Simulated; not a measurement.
# NH3, r2SCAN: a self-consistent calculation at fixed positions

Program: an electronic-structure code (development build), plane waves with its own PAW datasets. The system is an isolated atom, molecule or cluster in a periodic box.

## Input

Lengths are in Å, energies in eV and positions fractional. Keys for the starting density, mixing and convergence are left out.

```yaml
crystal:
  lattice:
    - [12.174391, 0.0, 0.0]
    - [0.0, 12.113537, 0.0]
    - [0.0, 0.0, 11.161877]
  atoms:
    - { symbol: "N", position: [0.486520588, 0.513282167, 0.474163636] }
    - { symbol: H, position: [0.434728618, 0.563087476, 0.525836364] }
    - { symbol: H, position: [0.479676449, 0.436912524, 0.503693414] }
    - { symbol: H, position: [0.565271382, 0.537807756, 0.492390875] }
kpoints:
  mp_grid: { grid: [1, 1, 1], shift: [0.0, 0.0, 0.0] }
magnetization:
  spin_polarized: false
scf:
  occupations: { method: fermi_dirac }
  lower_state_search: "off"
hamiltonian:
  pseudopotentials: { kind: paw }
  xc: r2scan
basis:
  ecutwfc: 500
```

## Result

- Free energy: -433.6100 eV per cell, -108.4025 eV per atom (its zero depends on the PAW datasets)
- Energy extrapolated to zero smearing: -433.6100 eV per cell
- Valence electrons: 8
- k-points at the start of the run: 1
- Spin: not polarised

Electrons near each atom are the smooth valence density's integral over a sphere (radii in Å: N 1.02, H 0.66). The spheres may overlap, only waves up to 11 Å⁻¹ are summed, and the values aren't ionic charges.

| Atom | Electrons |
|---|---|
| N 1 | 5.45 |
| H 2 | 0.91 |
| H 3 | 1.03 |
| H 4 | 0.95 |

Long-wave Fourier components of the smooth valence density, as its integral over the cell times exp(-iG·r), in electrons:

| h k l | d, Å | Re | Im |
|---|---|---|---|
| 1 0 0 | 12.174 | -7.64 | -0.57 |
| 0 1 0 | 12.114 | -7.63 | 0.64 |
| 0 0 1 | 11.162 | -7.61 | -0.81 |
| 1 1 0 | 8.587 | 7.33 | -0.06 |
| 1 -1 0 | 8.587 | 7.24 | 1.12 |
| 1 0 1 | 8.227 | 7.24 | 1.32 |
| 1 0 -1 | 8.227 | 7.30 | -0.25 |
| 0 1 1 | 8.209 | 7.31 | 0.18 |
| 0 1 -1 | 8.209 | 7.21 | -1.39 |
| 1 1 1 | 6.806 | -7.00 | -0.69 |
| 1 1 -1 | 6.806 | -6.97 | 0.81 |
| 1 -1 1 | 6.806 | -6.82 | -1.83 |
| 1 -1 -1 | 6.806 | -6.98 | -0.28 |
| 2 0 0 | 6.087 | 6.65 | 1.04 |

This state isn't known to be the ground state.
